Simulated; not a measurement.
# Ni2Se2, revPBE0: a self-consistent calculation at fixed positions

Program: an electronic-structure code (development build), plane waves with its own PAW datasets. The cell is a known structure type with other elements put in, then strained and with its atoms displaced. It was generated, and needn't be a real material.

## Input

Lengths are in Å, energies in eV and positions fractional. Keys for the starting density, mixing and convergence are left out.

```yaml
crystal:
  lattice:
    - [1.833492, 3.168911, -0.004316]
    - [-1.813532, 3.157387, 0.003288]
    - [-0.012365, -0.000965, 5.961106]
  atoms:
    - { symbol: Ni, position: [0.005693, 0.975325, 0.990204], spin: 2.0 }
    - { symbol: Ni, position: [0.018893, 0.963896, 0.485616], spin: -2.0 }
    - { symbol: Se, position: [0.371383, 0.309722, 0.249538], spin: 0.0 }
    - { symbol: Se, position: [0.685446, 0.652015, 0.756101], spin: 0.0 }
kpoints:
  mp_grid: { grid: [6, 6, 3], shift: [0, 0, 0] }
magnetization:
  spin_polarized: true
scf:
  occupations: { method: gaussian, width: 0.166 }
hamiltonian:
  pseudopotentials: { kind: paw }
  xc: revpbe0
basis:
  ecutwfc: 420
```

## Result

- Free energy: -22630.9061 eV per cell, -5657.7265 eV per atom (its zero depends on the PAW datasets)
- Energy extrapolated to zero smearing: -22630.9061 eV per cell
- Valence electrons: 68
- k-points at the start of the run: 56
- Spin: collinear
- Total spin moment of the cell: about 0.0 μB

Electrons near each atom are the smooth valence density's integral over a sphere (radii in Å: Ni 1.38, Se 1.40). The spheres may overlap, only waves up to 11 Å⁻¹ are summed, and the values aren't ionic charges. The spin moments are the program's own, from other spheres that don't overlap.

| Atom | Electrons | Spin moment, μB |
|---|---|---|
| Ni 1 | 17.30 | 1.46 |
| Ni 2 | 17.24 | -1.46 |
| Se 3 | 15.23 | -0.02 |
| Se 4 | 15.21 | 0.02 |

Long-wave Fourier components of the smooth valence density, as its integral over the cell times exp(-iG·r), in electrons:

| h k l | d, Å | Re | Im |
|---|---|---|---|
| 0 0 1 | 5.961 | 0.63 | -0.48 |
| 1 0 0 | 3.168 | 15.3 | 0.09 |
| 1 1 0 | 3.163 | 16.9 | 3.77 |
| 0 1 0 | 3.151 | 16.5 | 3.96 |
| 0 0 2 | 2.981 | 4.91 | 4.89 |
| 1 0 -1 | 2.802 | 17.1 | -1.30 |
| 1 1 -1 | 2.795 | -18.5 | 1.28 |
| 1 1 1 | 2.794 | 18.1 | -1.61 |
| 1 0 1 | 2.793 | -17.2 | 4.14 |
| 0 1 1 | 2.790 | -18.0 | -3.16 |
| 0 1 -1 | 2.782 | 17.9 | 1.91 |
| 1 0 -2 | 2.175 | 31.4 | -6.47 |
| 1 1 -2 | 2.170 | 29.5 | -1.02 |
| 0 1 2 | 2.169 | 28.2 | 8.14 |

This state isn't known to be the ground state.
